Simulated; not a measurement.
# CeSb, PBE: a self-consistent calculation at fixed positions

Program: an electronic-structure code (development build), plane waves with its own PAW datasets. The cell is strained, with displaced atoms. It was generated, and needn't be a real material.

## Input

Lengths are in Å, energies in eV and positions fractional. Keys for the starting density, mixing and convergence are left out.

```yaml
crystal:
  lattice:
    - [0.026249, 3.23539, 3.269072]
    - [3.219834, 0.015671, 3.27965]
    - [3.207513, 3.233647, 0.027992]
  atoms:
    - { symbol: Ce, position: [0.055302, 0.965623, 0.019702], spin: 1.0 }
    - { symbol: Sb, position: [0.493392, 0.46263, 0.471851], spin: 0.0 }
kpoints:
  mp_grid: { grid: [5, 5, 5], shift: [0.5, 0.5, 0.0] }
magnetization:
  spin_polarized: true
scf:
  occupations: { method: methfessel_paxton, width: 0.178 }
hamiltonian:
  pseudopotentials: { kind: paw }
  xc: pbe
basis:
  ecutwfc: 420
```

## Result

- Free energy: -13061.7581 eV per cell, -6530.8790 eV per atom (its zero depends on the PAW datasets)
- Energy extrapolated to zero smearing: -13061.7610 eV per cell
- Valence electrons: 27
- k-points at the start of the run: 63
- Spin: collinear
- Total spin moment of the cell: about 1.0 μB

Electrons near each atom are the smooth valence density's integral over a sphere (radii in Å: Ce 1.40, Sb 1.40). The spheres may overlap, only waves up to 11 Å⁻¹ are summed, and the values aren't ionic charges. The spin moments are the program's own, from other spheres that don't overlap.

| Atom | Electrons | Spin moment, μB |
|---|---|---|
| Ce 1 | 9.32 | 0.91 |
| Sb 2 | 13.30 | -0.03 |

Long-wave Fourier components of the smooth valence density, as its integral over the cell times exp(-iG·r), in electrons:

| h k l | d, Å | Re | Im |
|---|---|---|---|
| 1 1 1 | 3.755 | -3.44 | -6.24 |
| 0 1 0 | 3.731 | -4.16 | -1.11 |
| 1 0 0 | 3.715 | -4.67 | -2.56 |
| 0 0 1 | 3.712 | -4.19 | -2.62 |
| 1 1 0 | 3.260 | 14.3 | 1.94 |
| 1 0 1 | 3.227 | 13.7 | -0.24 |
| 0 1 1 | 3.200 | 13.6 | 4.24 |
| 2 1 1 | 2.300 | 8.13 | 1.78 |
| 1 2 1 | 2.298 | 7.85 | 4.23 |
| 0 1 -1 | 2.287 | 9.15 | 1.24 |
| 1 1 2 | 2.277 | 7.77 | 3.05 |
| 1 0 -1 | 2.270 | 9.11 | -1.47 |
| 1 -1 0 | 2.267 | 8.66 | -2.61 |
| 2 2 1 | 1.971 | -2.82 | -4.41 |

This state isn't known to be the ground state. An open f shell has many self-consistent states, and a run often ends in a higher one.
